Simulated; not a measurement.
# Ir4S2, r2SCAN: a self-consistent calculation at fixed positions

Program: an electronic-structure code (development build), plane waves with its own PAW datasets. The cell is a known structure type with other elements put in, at an estimated volume. It was generated, and needn't be a real material.

## Input

Lengths are in Å, energies in eV and positions fractional. Keys for the starting density, mixing and convergence are left out.

```yaml
crystal:
  lattice:
    - [0.0, 3.65436579, 3.65436579]
    - [3.65436579, 0.0, 3.65436579]
    - [3.65436579, 3.65436579, 0.0]
  atoms:
    - { symbol: Ir, position: [0.625, 0.625, 0.625] }
    - { symbol: Ir, position: [0.125, 0.625, 0.625] }
    - { symbol: Ir, position: [0.625, 0.625, 0.125] }
    - { symbol: Ir, position: [0.625, 0.125, 0.625] }
    - { symbol: S, position: [0.0, 0.0, 0.0] }
    - { symbol: S, position: [0.25, 0.25, 0.25] }
kpoints:
  mp_grid: { grid: [4, 4, 4], shift: [0.0, 0.0, 0.0] }
magnetization:
  spin_polarized: false
scf:
  occupations: { method: fermi_dirac }
  lower_state_search: "off"
hamiltonian:
  pseudopotentials: { kind: paw }
  xc: r2scan
basis:
  ecutwfc: 500
```

## Result

- Free energy: -49598.2633 eV per cell, -8266.3772 eV per atom (its zero depends on the PAW datasets)
- Energy extrapolated to zero smearing: -49598.1274 eV per cell
- Valence electrons: 80
- k-points at the start of the run: 8
- Spin: not polarised

Electrons near each atom are the smooth valence density's integral over a sphere (radii in Å: Ir 1.40, S 1.32). The spheres may overlap, only waves up to 11 Å⁻¹ are summed, and the values aren't ionic charges.

| Atom | Electrons |
|---|---|
| Ir 1 | 16.13 |
| Ir 2 | 16.13 |
| Ir 3 | 16.13 |
| Ir 4 | 16.13 |
| S 5 | 4.95 |
| S 6 | 4.95 |

Long-wave Fourier components of the smooth valence density, as its integral over the cell times exp(-iG·r), in electrons:

| h k l | d, Å | Re | Im |
|---|---|---|---|
| 0 0 1 | 4.220 | -14.2 | 14.2 |
| 0 1 0 | 4.220 | -14.2 | 14.2 |
| 1 0 0 | 4.220 | -14.2 | 14.2 |
| 1 1 1 | 4.220 | -14.2 | -14.2 |
| 0 1 -1 | 2.584 | 3.65 | 0.00 |
| 1 0 -1 | 2.584 | 3.65 | 0.00 |
| 1 1 2 | 2.584 | 3.65 | 0.00 |
| 1 2 1 | 2.584 | 3.65 | 0.00 |
| 1 -1 0 | 2.584 | 3.65 | 0.00 |
| 2 1 1 | 2.584 | 3.65 | 0.00 |
| 0 1 2 | 2.204 | 10.7 | 10.7 |
| 0 2 1 | 2.204 | 10.7 | 10.7 |
| 1 0 2 | 2.204 | 10.7 | 10.7 |
| 1 1 -1 | 2.204 | 10.7 | -10.7 |

This state isn't known to be the ground state.
